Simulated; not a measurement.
# Pt4Sc2, a composed functional: a self-consistent calculation at fixed positions

Program: an electronic-structure code (development build), plane waves with its own PAW datasets. The cell is a known structure type with other elements put in, then strained and with its atoms displaced. It was generated, and needn't be a real material.

## Input

Lengths are in Å, energies in eV and positions fractional. Keys for the starting density, mixing and convergence are left out.

```yaml
crystal:
  lattice:
    - [0.081216, 3.755768, 3.608276]
    - [3.751191, -0.101713, 3.791205]
    - [3.56721, 3.754717, 0.082267]
  atoms:
    - { symbol: Pt, position: [0.626839, 0.626123, 0.630362] }
    - { symbol: Pt, position: [0.123761, 0.622998, 0.639248] }
    - { symbol: Pt, position: [0.62665, 0.61969, 0.124956] }
    - { symbol: Pt, position: [0.625386, 0.12475, 0.622751] }
    - { symbol: Sc, position: [0.998981, 0.007913, 0.992883] }
    - { symbol: Sc, position: [0.244026, 0.260741, 0.251331] }
kpoints:
  mp_grid: { grid: [4, 4, 4], shift: [0.5, 0.0, 0.5] }
magnetization:
  spin_polarized: false
scf:
  occupations: { method: fermi_dirac }
  lower_state_search: "off"
hamiltonian:
  pseudopotentials: { kind: paw }
  xc:
    exchange: { pbe: { weight: 1.0, kappa: 0.503, mu: 0.1488 } }
    correlation: pbe
basis:
  ecutwfc: 420
```

## Result

- Free energy: -53841.9904 eV per cell, -8973.6651 eV per atom (its zero depends on the PAW datasets)
- Energy extrapolated to zero smearing: -53841.9086 eV per cell
- Valence electrons: 94
- k-points at the start of the run: 32
- Spin: not polarised

Electrons near each atom are the smooth valence density's integral over a sphere (radii in Å: Pt 1.40, Sc 1.40). The spheres may overlap, only waves up to 11 Å⁻¹ are summed, and the values aren't ionic charges.

| Atom | Electrons |
|---|---|
| Pt 1 | 17.28 |
| Pt 2 | 17.37 |
| Pt 3 | 17.38 |
| Pt 4 | 17.20 |
| Sc 5 | 9.50 |
| Sc 6 | 9.50 |

Long-wave Fourier components of the smooth valence density, as its integral over the cell times exp(-iG·r), in electrons:

| h k l | d, Å | Re | Im |
|---|---|---|---|
| 0 1 0 | 4.445 | -12.7 | 11.0 |
| 1 1 1 | 4.290 | -11.1 | -11.8 |
| 1 0 0 | 4.155 | -10.8 | 11.8 |
| 0 0 1 | 4.152 | -10.4 | 12.8 |
| 1 0 1 | 3.804 | 0.76 | 0.14 |
| 1 1 0 | 3.650 | -0.19 | -0.09 |
| 0 1 1 | 3.611 | -2.08 | 0.56 |
| 0 1 -1 | 2.668 | 11.1 | 0.16 |
| 1 2 1 | 2.665 | 11.1 | -0.45 |
| 1 -1 0 | 2.654 | 11.1 | 0.53 |
| 2 1 1 | 2.601 | 10.9 | 1.44 |
| 1 1 2 | 2.585 | 10.7 | -0.63 |
| 1 0 -1 | 2.479 | 10.3 | -0.68 |
| 1 -1 1 | 2.325 | 16.2 | -16.3 |

This state isn't known to be the ground state.
